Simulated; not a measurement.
# F6RhMn, r2SCAN: a self-consistent calculation at fixed positions

Program: an electronic-structure code (development build), plane waves with its own PAW datasets. The cell is a known structure type with other elements put in, then strained and with its atoms displaced. It was generated, and needn't be a real material.

## Input

Lengths are in Å, energies in eV and positions fractional. Keys for the starting density, mixing and convergence are left out.

```yaml
crystal:
  lattice:
    - [4.981879, 0.029609, -0.129358]
    - [-2.465297, 4.363155, 0.122426]
    - [-0.137642, -2.856497, 4.729079]
  atoms:
    - { symbol: F, position: [0.241176, 0.880357, 0.753804] }
    - { symbol: F, position: [0.87299, 0.111596, 0.75398] }
    - { symbol: F, position: [0.634907, 0.514844, 0.760017] }
    - { symbol: F, position: [0.767773, 0.118336, 0.243906] }
    - { symbol: F, position: [0.124495, 0.885904, 0.239947] }
    - { symbol: F, position: [0.348534, 0.486175, 0.244787] }
    - { symbol: Rh, position: [0.984454, 0.992506, 0.999219] }
    - { symbol: Mn, position: [0.49984, 0.996738, 0.501989] }
kpoints:
  mp_grid: { grid: [4, 5, 4], shift: [0.5, 0.0, 0.5] }
magnetization:
  spin_polarized: false
scf:
  occupations: { method: gaussian, width: 0.0692 }
  lower_state_search: "off"
hamiltonian:
  pseudopotentials: { kind: paw }
  xc: r2scan
basis:
  ecutwfc: 500
```

## Result

- Free energy: -15174.7806 eV per cell, -1896.8476 eV per atom (its zero depends on the PAW datasets)
- Energy extrapolated to zero smearing: -15174.7626 eV per cell
- Valence electrons: 74
- k-points at the start of the run: 40
- Spin: not polarised

Electrons near each atom are the smooth valence density's integral over a sphere (radii in Å: F 0.96, Rh 1.40, Mn 1.40). The spheres may overlap, only waves up to 11 Å⁻¹ are summed, and the values aren't ionic charges.

| Atom | Electrons |
|---|---|
| F 1 | 6.72 |
| F 2 | 6.80 |
| F 3 | 6.75 |
| F 4 | 6.76 |
| F 5 | 6.79 |
| F 6 | 6.73 |
| Rh 7 | 17.19 |
| Mn 8 | 14.45 |

Long-wave Fourier components of the smooth valence density, as its integral over the cell times exp(-iG·r), in electrons:

| h k l | d, Å | Re | Im |
|---|---|---|---|
| 0 0 1 | 4.762 | 2.74 | 0.23 |
| 1 -1 0 | 4.187 | 2.73 | 1.59 |
| 0 1 -1 | 4.154 | 2.55 | 0.19 |
| 1 0 0 | 4.125 | 2.88 | 0.83 |
| 0 1 0 | 3.777 | 29.4 | 0.97 |
| 1 0 -1 | 3.769 | 29.3 | 2.22 |
| 1 -1 1 | 3.595 | 29.2 | 0.19 |
| 1 -1 -1 | 2.829 | 14.6 | 0.01 |
| 0 1 -2 | 2.732 | 14.1 | 1.41 |
| 1 0 1 | 2.718 | 14.1 | 0.16 |
| 1 1 -1 | 2.531 | 4.94 | 1.26 |
| 1 -2 1 | 2.503 | 4.37 | -0.83 |
| 2 -1 0 | 2.488 | 4.61 | 1.72 |
| 1 0 -2 | 2.424 | -1.19 | 1.31 |

This state isn't known to be the ground state.
